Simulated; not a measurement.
# PNaSb4Zn, r2SCAN: a self-consistent calculation at fixed positions

Program: an electronic-structure code (development build), plane waves with its own PAW datasets. The cell is a known structure type with other elements put in, at an estimated volume. It was generated, and needn't be a real material.

## Input

Lengths are in Å, energies in eV and positions fractional. Keys for the starting density, mixing and convergence are left out.

```yaml
crystal:
  lattice:
    - [0.0, 6.26249, 0.0]
    - [6.26249, 0.0, 0.0]
    - [3.131245, 3.131245, -4.864399]
  atoms:
    - { symbol: P, position: [0.75, 0.25, 0.5] }
    - { symbol: Na, position: [0.5, 0.5, 0.0] }
    - { symbol: Sb, position: [0.412, 0.9223, 0.7304] }
    - { symbol: Sb, position: [0.0777, 0.1424, 0.2696] }
    - { symbol: Sb, position: [0.8576, 0.3473, 0.7304] }
    - { symbol: Sb, position: [0.6527, 0.588, 0.2696] }
    - { symbol: Zn, position: [0.0, 0.0, 0.0] }
kpoints:
  mp_grid: { grid: [4, 4, 4], shift: [0.0, 0.0, 0.0] }
magnetization:
  spin_polarized: false
scf:
  occupations: { method: fermi_dirac }
  lower_state_search: "off"
hamiltonian:
  pseudopotentials: { kind: paw }
  xc: r2scan
basis:
  ecutwfc: 500
```

## Result

- Free energy: -31564.5923 eV per cell, -4509.2275 eV per atom (its zero depends on the PAW datasets)
- Energy extrapolated to zero smearing: -31564.5275 eV per cell
- Valence electrons: 86
- k-points at the start of the run: 14
- Spin: not polarised

Electrons near each atom are the smooth valence density's integral over a sphere (radii in Å: P 1.39, Na 1.40, Sb 1.40, Zn 1.40). The spheres may overlap, only waves up to 11 Å⁻¹ are summed, and the values aren't ionic charges.

| Atom | Electrons |
|---|---|
| P 1 | 5.62 |
| Na 2 | 8.72 |
| Sb 3 | 13.33 |
| Sb 4 | 13.33 |
| Sb 5 | 13.33 |
| Sb 6 | 13.33 |
| Zn 7 | 11.51 |

Long-wave Fourier components of the smooth valence density, as its integral over the cell times exp(-iG·r), in electrons:

| h k l | d, Å | Re | Im |
|---|---|---|---|
| 0 1 0 | 5.266 | 3.61 | -10.9 |
| 0 1 1 | 5.266 | 3.61 | 10.9 |
| 1 0 0 | 5.266 | 3.61 | 10.9 |
| 1 0 1 | 5.266 | 3.61 | -10.9 |
| 0 0 1 | 4.864 | 8.82 | 0.00 |
| 1 1 1 | 4.428 | 12.7 | 0.00 |
| 1 -1 0 | 4.428 | 12.7 | 0.00 |
| 1 1 0 | 3.275 | 18.0 | -36.2 |
| 1 1 2 | 3.275 | 18.0 | 36.2 |
| 1 -1 1 | 3.275 | 18.0 | -36.2 |
| 1 -1 -1 | 3.275 | 18.0 | 36.2 |
| 0 2 1 | 3.131 | -16.3 | 0.00 |
| 2 0 1 | 3.131 | -16.3 | 0.00 |
| 0 1 2 | 2.880 | 0.82 | 2.28 |

This state isn't known to be the ground state.
